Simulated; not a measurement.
# SiNb4S8, PBEsol: a self-consistent calculation at fixed positions

Program: an electronic-structure code (development build), plane waves with its own PAW datasets. The cell is a known structure type with other elements put in, at an estimated volume. It was generated, and needn't be a real material.

## Input

Lengths are in Å, energies in eV and positions fractional. Keys for the starting density, mixing and convergence are left out.

```yaml
crystal:
  lattice:
    - [0.0, 5.05651, 5.05651]
    - [5.05651, 0.0, 5.05651]
    - [5.05651, 5.05651, 0.0]
  atoms:
    - { symbol: Si, position: [0.0, 0.0, 0.0] }
    - { symbol: Nb, position: [0.60537, 0.60537, 0.60537] }
    - { symbol: Nb, position: [0.18389, 0.60537, 0.60537] }
    - { symbol: Nb, position: [0.60537, 0.60537, 0.18389] }
    - { symbol: Nb, position: [0.60537, 0.18389, 0.60537] }
    - { symbol: S, position: [0.3666, 0.3666, 0.3666] }
    - { symbol: S, position: [0.9002, 0.3666, 0.3666] }
    - { symbol: S, position: [0.3666, 0.3666, 0.9002] }
    - { symbol: S, position: [0.3666, 0.9002, 0.3666] }
    - { symbol: S, position: [0.8675, 0.8675, 0.8675] }
    - { symbol: S, position: [0.3975, 0.8675, 0.8675] }
    - { symbol: S, position: [0.8675, 0.8675, 0.3975] }
    - { symbol: S, position: [0.8675, 0.3975, 0.8675] }
kpoints:
  mp_grid: { grid: [3, 3, 3], shift: [0.0, 0.0, 0.0] }
magnetization:
  spin_polarized: false
scf:
  occupations: { method: fermi_dirac }
  lower_state_search: "off"
hamiltonian:
  pseudopotentials: { kind: paw }
  xc: pbesol
basis:
  ecutwfc: 420
```

## Result

- Free energy: -25695.3427 eV per cell, -1976.5648 eV per atom (its zero depends on the PAW datasets)
- Energy extrapolated to zero smearing: -25695.2127 eV per cell
- Valence electrons: 104
- k-points at the start of the run: 4
- Spin: not polarised

Electrons near each atom are the smooth valence density's integral over a sphere (radii in Å: Si 1.40, Nb 1.40, S 1.32). The spheres may overlap, only waves up to 11 Å⁻¹ are summed, and the values aren't ionic charges.

| Atom | Electrons |
|---|---|
| Si 1 | 3.28 |
| Nb 2 | 11.41 |
| Nb 3 | 11.41 |
| Nb 4 | 11.41 |
| Nb 5 | 11.41 |
| S 6 | 5.44 |
| S 7 | 5.44 |
| S 8 | 5.44 |
| S 9 | 5.44 |
| S 10 | 5.36 |
| S 11 | 5.36 |
| S 12 | 5.36 |
| S 13 | 5.36 |

Long-wave Fourier components of the smooth valence density, as its integral over the cell times exp(-iG·r), in electrons:

| h k l | d, Å | Re | Im |
|---|---|---|---|
| 0 0 1 | 5.839 | -18.2 | 9.64 |
| 0 1 0 | 5.839 | -18.2 | 9.64 |
| 1 0 0 | 5.839 | -18.2 | 9.64 |
| 1 1 1 | 5.839 | -18.2 | -9.64 |
| 0 1 1 | 5.056 | 8.73 | 0.00 |
| 1 0 1 | 5.056 | 8.73 | 0.00 |
| 1 1 0 | 5.056 | 8.73 | 0.00 |
| 0 1 -1 | 3.575 | 3.55 | 0.00 |
| 1 0 -1 | 3.575 | 3.55 | 0.00 |
| 1 1 2 | 3.575 | 3.55 | 0.00 |
| 1 2 1 | 3.575 | 3.55 | 0.00 |
| 1 -1 0 | 3.575 | 3.55 | 0.00 |
| 2 1 1 | 3.575 | 3.55 | 0.00 |
| 0 1 2 | 3.049 | 7.80 | 9.52 |

This state isn't known to be the ground state.
